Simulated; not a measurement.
# Na2Ge2Al2, RPBE: a self-consistent calculation at fixed positions

Program: an electronic-structure code (development build), plane waves with its own PAW datasets. The cell is disordered. It was generated, and needn't be a real material.

## Input

Lengths are in Å, energies in eV and positions fractional. Keys for the starting density, mixing and convergence are left out.

```yaml
crystal:
  lattice:
    - [4.764518, 1.700092, 0.23552]
    - [-0.333198, 5.173983, 0.441368]
    - [-0.415863, -0.666612, 5.094687]
  atoms:
    - { symbol: Na, position: [0.667807, 0.077912, 0.79601] }
    - { symbol: Na, position: [0.07221, 0.341891, 0.537948] }
    - { symbol: Ge, position: [0.771787, 0.829821, 0.290802] }
    - { symbol: Ge, position: [0.201453, 0.030874, 0.064125] }
    - { symbol: Al, position: [0.344922, 0.512233, 0.107726] }
    - { symbol: Al, position: [0.494715, 0.620698, 0.587362] }
kpoints:
  mp_grid: { grid: [4, 4, 4], shift: [0.5, 0.0, 0.5] }
magnetization:
  spin_polarized: false
scf:
  occupations: { method: methfessel_paxton, width: 0.0581 }
  lower_state_search: "off"
hamiltonian:
  pseudopotentials: { kind: paw }
  xc: rpbe
basis:
  ecutwfc: 420
```

## Result

- Free energy: -12658.5956 eV per cell, -2109.7659 eV per atom (its zero depends on the PAW datasets)
- Energy extrapolated to zero smearing: -12658.5954 eV per cell
- Valence electrons: 52
- k-points at the start of the run: 32
- Spin: not polarised

Electrons near each atom are the smooth valence density's integral over a sphere (radii in Å: Na 1.40, Ge 1.40, Al 1.40). The spheres may overlap, only waves up to 11 Å⁻¹ are summed, and the values aren't ionic charges.

| Atom | Electrons |
|---|---|
| Na 1 | 8.45 |
| Na 2 | 8.39 |
| Ge 3 | 12.71 |
| Ge 4 | 12.75 |
| Al 5 | 1.96 |
| Al 6 | 1.93 |

Long-wave Fourier components of the smooth valence density, as the integral over the cell of the density times exp(-iG·r), in electrons:

| h k l | d, Å | Re | Im |
|---|---|---|---|
| 0 0 1 | 5.140 | 2.54 | -7.26 |
| 0 1 0 | 4.998 | 17.3 | -0.73 |
| 1 0 0 | 4.855 | 5.80 | 2.42 |
| 1 1 0 | 4.091 | -12.7 | -0.71 |
| 1 0 -1 | 3.650 | -4.82 | -3.09 |
| 0 1 -1 | 3.620 | 1.22 | 3.77 |
| 0 1 1 | 3.548 | 26.0 | -3.50 |
| 1 0 1 | 3.420 | -3.64 | -12.0 |
| 1 1 -1 | 3.318 | 12.0 | -10.6 |
| 1 1 1 | 3.095 | 5.07 | 1.04 |
| 1 -1 0 | 3.084 | 8.05 | 5.96 |
| 1 -1 -1 | 2.679 | 5.58 | 1.81 |
| 1 -1 1 | 2.611 | -3.65 | -27.8 |
| 0 0 2 | 2.570 | -1.13 | -1.62 |

This state isn't known to be the ground state.
